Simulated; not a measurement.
# Ge4La2, a composed functional: a self-consistent calculation at fixed positions

Program: an electronic-structure code (development build), plane waves with its own PAW datasets. The cell is a known structure type with other elements put in, at an estimated volume. It was generated, and needn't be a real material.

## Input

Lengths are in Å, energies in eV and positions fractional. Keys for the starting density, mixing and convergence are left out.

```yaml
crystal:
  lattice:
    - [0.0, 4.294344, 0.0]
    - [4.294344, 0.0, 0.0]
    - [2.147172, 2.147172, -7.228778]
  atoms:
    - { symbol: Ge, position: [0.41, 0.41, 0.18] }
    - { symbol: Ge, position: [0.16, 0.66, 0.68] }
    - { symbol: Ge, position: [0.34, 0.84, 0.32] }
    - { symbol: Ge, position: [0.59, 0.59, 0.82] }
    - { symbol: La, position: [0.0, 0.0, 0.0] }
    - { symbol: La, position: [0.75, 0.25, 0.5] }
kpoints:
  mp_grid: { grid: [5, 5, 3], shift: [0.5, 0.5, 0.0] }
magnetization:
  spin_polarized: false
scf:
  occupations: { method: fermi_dirac }
  lower_state_search: "off"
hamiltonian:
  pseudopotentials: { kind: paw }
  xc: { exchange: { rpbe: 0.85, slater: 0.15 }, correlation: lda }
basis:
  ecutwfc: 420
```

## Result

- Free energy: -29850.1816 eV per cell, -4975.0303 eV per atom (its zero depends on the PAW datasets)
- Energy extrapolated to zero smearing: -29850.1393 eV per cell
- Valence electrons: 78
- k-points at the start of the run: 24
- Spin: not polarised

Electrons near each atom are the smooth valence density's integral over a sphere (radii in Å: Ge 1.40, La 1.40). The spheres may overlap, only waves up to 11 Å⁻¹ are summed, and the values aren't ionic charges.

| Atom | Electrons |
|---|---|
| Ge 1 | 13.30 |
| Ge 2 | 13.30 |
| Ge 3 | 13.30 |
| Ge 4 | 13.30 |
| La 5 | 8.26 |
| La 6 | 8.26 |

Long-wave Fourier components of the smooth valence density, as its integral over the cell times exp(-iG·r), in electrons:

| h k l | d, Å | Re | Im |
|---|---|---|---|
| 0 1 0 | 4.117 | -12.9 | 12.9 |
| 0 1 1 | 4.117 | -12.9 | -12.9 |
| 1 0 0 | 4.117 | -12.9 | -12.9 |
| 1 0 1 | 4.117 | -12.9 | 12.9 |
| 0 0 2 | 3.614 | -16.8 | 0.00 |
| 0 1 2 | 3.206 | 6.95 | -6.95 |
| 0 1 -1 | 3.206 | 6.96 | 6.96 |
| 1 0 2 | 3.206 | 6.95 | 6.95 |
| 1 0 -1 | 3.206 | 6.96 | -6.96 |
| 1 1 0 | 2.800 | 22.9 | 0.00 |
| 1 1 2 | 2.800 | 22.9 | 0.00 |
| 1 -1 1 | 2.800 | 22.9 | 0.00 |
| 1 -1 -1 | 2.800 | 22.9 | 0.00 |
| 0 1 3 | 2.398 | 18.5 | 18.5 |

This state isn't known to be the ground state.
